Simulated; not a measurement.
# PSn, a composed functional: a self-consistent calculation at fixed positions

Program: an electronic-structure code (development build), plane waves with its own PAW datasets. The cell is a known structure type with other elements put in, then strained and with its atoms displaced. It was generated, and needn't be a real material.

## Input

Lengths are in Å, energies in eV and positions fractional. Keys for the starting density, mixing and convergence are left out.

```yaml
crystal:
  lattice:
    - [-0.027291, 3.712081, -0.045427]
    - [3.68851, -0.027291, -0.034147]
    - [1.857496, 1.878164, -3.055596]
  atoms:
    - { symbol: P, position: [0.391542, 0.44183, 0.164565] }
    - { symbol: Sn, position: [0.959365, 0.012808, 0.004532] }
kpoints:
  mp_grid: { grid: [4, 4, 4], shift: [0, 0, 0] }
magnetization:
  spin_polarized: false
scf:
  occupations: { method: fermi_dirac }
hamiltonian:
  pseudopotentials: { kind: paw }
  xc:
    exchange: hjs_pbesol
    correlation: pbesol
    exx: { coeff: 0.25, omega: 0.195 }
basis:
  ecutwfc: 420
```

## Result

The hybrid ran on the mesh above. Its free energy and density were then corrected to a 6×6×6 mesh, by adding the change that a PBEsol run showed between the two meshes.

- Free energy: -6719.1865 eV per cell, -3359.5932 eV per atom (its zero depends on the PAW datasets)
- Valence electrons: 19
- k-points at the start of the run: 36
- Spin: not polarised

Electrons near each atom are the smooth valence density's integral over a sphere (radii in Å: P 1.39, Sn 1.40). The spheres may overlap, only waves up to 11 Å⁻¹ are summed, and the values aren't ionic charges.

| Atom | Electrons |
|---|---|
| P 1 | 4.62 |
| Sn 2 | 12.34 |

Long-wave Fourier components of the smooth valence density, as its integral over the cell times exp(-iG·r), in electrons:

| h k l | d, Å | Re | Im |
|---|---|---|---|
| 1 0 1 | 3.195 | 6.44 | 2.62 |
| 0 1 1 | 3.172 | 6.90 | 0.31 |
| 1 0 0 | 3.127 | 6.62 | 0.91 |
| 0 1 0 | 3.120 | 6.56 | -1.36 |
| 0 0 1 | 3.015 | 9.09 | -1.83 |
| 1 -1 0 | 2.636 | 8.02 | 2.77 |
| 1 1 1 | 2.596 | 8.24 | 1.04 |
| 1 1 2 | 1.997 | 5.31 | 0.38 |
| 1 -1 1 | 1.988 | 5.14 | 1.40 |
| 1 -1 -1 | 1.980 | 4.88 | 2.08 |
| 1 1 0 | 1.939 | 5.02 | 1.03 |
| 2 0 1 | 1.855 | 4.23 | 2.20 |
| 0 2 1 | 1.844 | 4.62 | -0.89 |
| 1 0 2 | 1.786 | 4.34 | 0.85 |

This state isn't known to be the ground state.
